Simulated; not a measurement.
# Cl2O8Sr4As2, PBE: a self-consistent calculation at fixed positions

Program: an electronic-structure code (development build), plane waves with its own PAW datasets. The cell is a known structure type with other elements put in, at an estimated volume. It was generated, and needn't be a real material.

## Input

Lengths are in Å, energies in eV and positions fractional. Keys for the starting density, mixing and convergence are left out.

```yaml
crystal:
  lattice:
    - [7.722834, 0.0, 0.0]
    - [0.0, 7.399412, 0.0]
    - [-0.108189, 0.0, 5.534185]
  atoms:
    - { symbol: Cl, position: [0.2426, 0.25, 0.8376] }
    - { symbol: Cl, position: [0.7574, 0.75, 0.1624] }
    - { symbol: O, position: [0.199, 0.5454, 0.3062] }
    - { symbol: O, position: [0.801, 0.0454, 0.6938] }
    - { symbol: O, position: [0.801, 0.4546, 0.6938] }
    - { symbol: O, position: [0.199, 0.9546, 0.3062] }
    - { symbol: Sr, position: [0.0, 0.0, 0.0] }
    - { symbol: Sr, position: [0.0, 0.5, 0.0] }
    - { symbol: O, position: [0.4496, 0.75, 0.6697] }
    - { symbol: O, position: [0.5504, 0.25, 0.3303] }
    - { symbol: O, position: [0.0636, 0.75, 0.7582] }
    - { symbol: O, position: [0.9364, 0.25, 0.2418] }
    - { symbol: Sr, position: [0.2735, 0.25, 0.3538] }
    - { symbol: Sr, position: [0.7265, 0.75, 0.6462] }
    - { symbol: As, position: [0.2471, 0.75, 0.5085] }
    - { symbol: As, position: [0.7529, 0.25, 0.4915] }
kpoints:
  mp_grid: { grid: [3, 3, 3], shift: [0.0, 0.0, 0.0] }
magnetization:
  spin_polarized: false
scf:
  occupations: { method: fermi_dirac }
  lower_state_search: "off"
hamiltonian:
  pseudopotentials: { kind: paw }
  xc: pbe
basis:
  ecutwfc: 420
```

## Result

- Free energy: -30598.3136 eV per cell, -1912.3946 eV per atom (its zero depends on the PAW datasets)
- Energy extrapolated to zero smearing: -30598.3136 eV per cell
- Valence electrons: 132
- k-points at the start of the run: 10
- Spin: not polarised

Electrons near each atom are the smooth valence density's integral over a sphere (radii in Å: Cl 1.28, O 0.95, Sr 1.40, As 1.40). The spheres may overlap, only waves up to 11 Å⁻¹ are summed, and the values aren't ionic charges.

| Atom | Electrons |
|---|---|
| Cl 1 | 6.33 |
| Cl 2 | 6.33 |
| O 3 | 5.64 |
| O 4 | 5.64 |
| O 5 | 5.64 |
| O 6 | 5.64 |
| Sr 7 | 8.31 |
| Sr 8 | 8.31 |
| O 9 | 5.66 |
| O 10 | 5.66 |
| O 11 | 5.63 |
| O 12 | 5.63 |
| Sr 13 | 8.35 |
| Sr 14 | 8.35 |
| As 15 | 14.66 |
| As 16 | 14.66 |

Long-wave Fourier components of the smooth valence density, as its integral over the cell times exp(-iG·r), in electrons:

| h k l | d, Å | Re | Im |
|---|---|---|---|
| 1 0 0 | 7.721 | 22.7 | 0.00 |
| 0 0 1 | 5.534 | -26.0 | 0.00 |
| 1 1 0 | 5.342 | 13.0 | 0.00 |
| 1 -1 0 | 5.342 | -13.0 | 0.00 |
| 1 0 -1 | 4.540 | 30.1 | 0.00 |
| 1 0 1 | 4.457 | 4.86 | 0.00 |
| 0 1 1 | 4.432 | -17.5 | 0.00 |
| 0 1 -1 | 4.432 | 17.5 | 0.00 |
| 1 1 -1 | 3.870 | -25.6 | 0.00 |
| 1 -1 -1 | 3.870 | 25.6 | 0.00 |
| 2 0 0 | 3.861 | -32.0 | 0.00 |
| 1 1 1 | 3.818 | -20.5 | 0.00 |
| 1 -1 1 | 3.818 | 20.5 | 0.00 |
| 0 2 0 | 3.700 | -34.0 | 0.00 |

This state isn't known to be the ground state.
